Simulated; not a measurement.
# I3CsGe, a composed functional: a self-consistent calculation at fixed positions

Program: an electronic-structure code (development build), plane waves with its own PAW datasets. The cell is strained, with displaced atoms. It was generated, and needn't be a real material.

## Input

Lengths are in Å, energies in eV and positions fractional. Keys for the starting density, mixing and convergence are left out.

```yaml
crystal:
  lattice:
    - [4.319514, 2.475381, 3.418108]
    - [-4.317008, 2.531157, 3.377094]
    - [0.049557, -5.143424, 3.490983]
  atoms:
    - { symbol: I, position: [0.518125, 0.976624, 0.525565] }
    - { symbol: I, position: [0.548863, 0.51215, 0.997949] }
    - { symbol: I, position: [0.023052, 0.541665, 0.520841] }
    - { symbol: Cs, position: [0.976024, 0.985801, 0.013842] }
    - { symbol: Ge, position: [0.544175, 0.528804, 0.537468] }
kpoints:
  mp_grid: { grid: [2, 2, 2], shift: [0, 0, 0] }
magnetization:
  spin_polarized: false
scf:
  occupations: { method: fermi_dirac, width: 0.032 }
hamiltonian:
  pseudopotentials: { kind: paw }
  xc: { preset: r2scan0, exx: 0.122 }
basis:
  ecutwfc: 500
```

## Result

The hybrid ran on the mesh above. Its free energy and density were then corrected to a 3×3×3 mesh, by adding the change that an r2SCAN run showed between the two meshes.

- Free energy: -32577.3361 eV per cell, -6515.4672 eV per atom (its zero depends on the PAW datasets)
- Valence electrons: 74
- k-points at the start of the run: 8
- Spin: not polarised

Electrons near each atom are the smooth valence density's integral over a sphere (radii in Å: I 1.40, Cs 1.40, Ge 1.40). The spheres may overlap, only waves up to 11 Å⁻¹ are summed, and the values aren't ionic charges.

| Atom | Electrons |
|---|---|
| I 1 | 15.10 |
| I 2 | 15.09 |
| I 3 | 15.09 |
| Cs 4 | 6.66 |
| Ge 5 | 12.46 |

Long-wave Fourier components of the smooth valence density, as its integral over the cell times exp(-iG·r), in electrons:

| h k l | d, Å | Re | Im |
|---|---|---|---|
| 0 0 1 | 6.211 | -20.0 | 6.84 |
| 1 0 0 | 6.037 | -19.5 | 8.37 |
| 0 1 0 | 6.031 | -20.0 | 9.90 |
| 0 1 -1 | 4.413 | 3.72 | -2.97 |
| 1 0 -1 | 4.365 | 3.73 | 5.63 |
| 1 -1 0 | 4.318 | 3.36 | -1.90 |
| 1 0 1 | 4.294 | 2.30 | -1.39 |
| 0 1 1 | 4.245 | 1.29 | -8.39 |
| 1 1 0 | 4.217 | 2.02 | -3.87 |
| 1 -1 1 | 3.572 | 27.6 | -4.11 |
| 1 1 -1 | 3.553 | 26.7 | -1.81 |
| 1 -1 -1 | 3.519 | 27.3 | -1.96 |
| 1 1 1 | 3.428 | 27.1 | -4.15 |
| 0 0 2 | 3.106 | 42.2 | -10.6 |

This state isn't known to be the ground state.
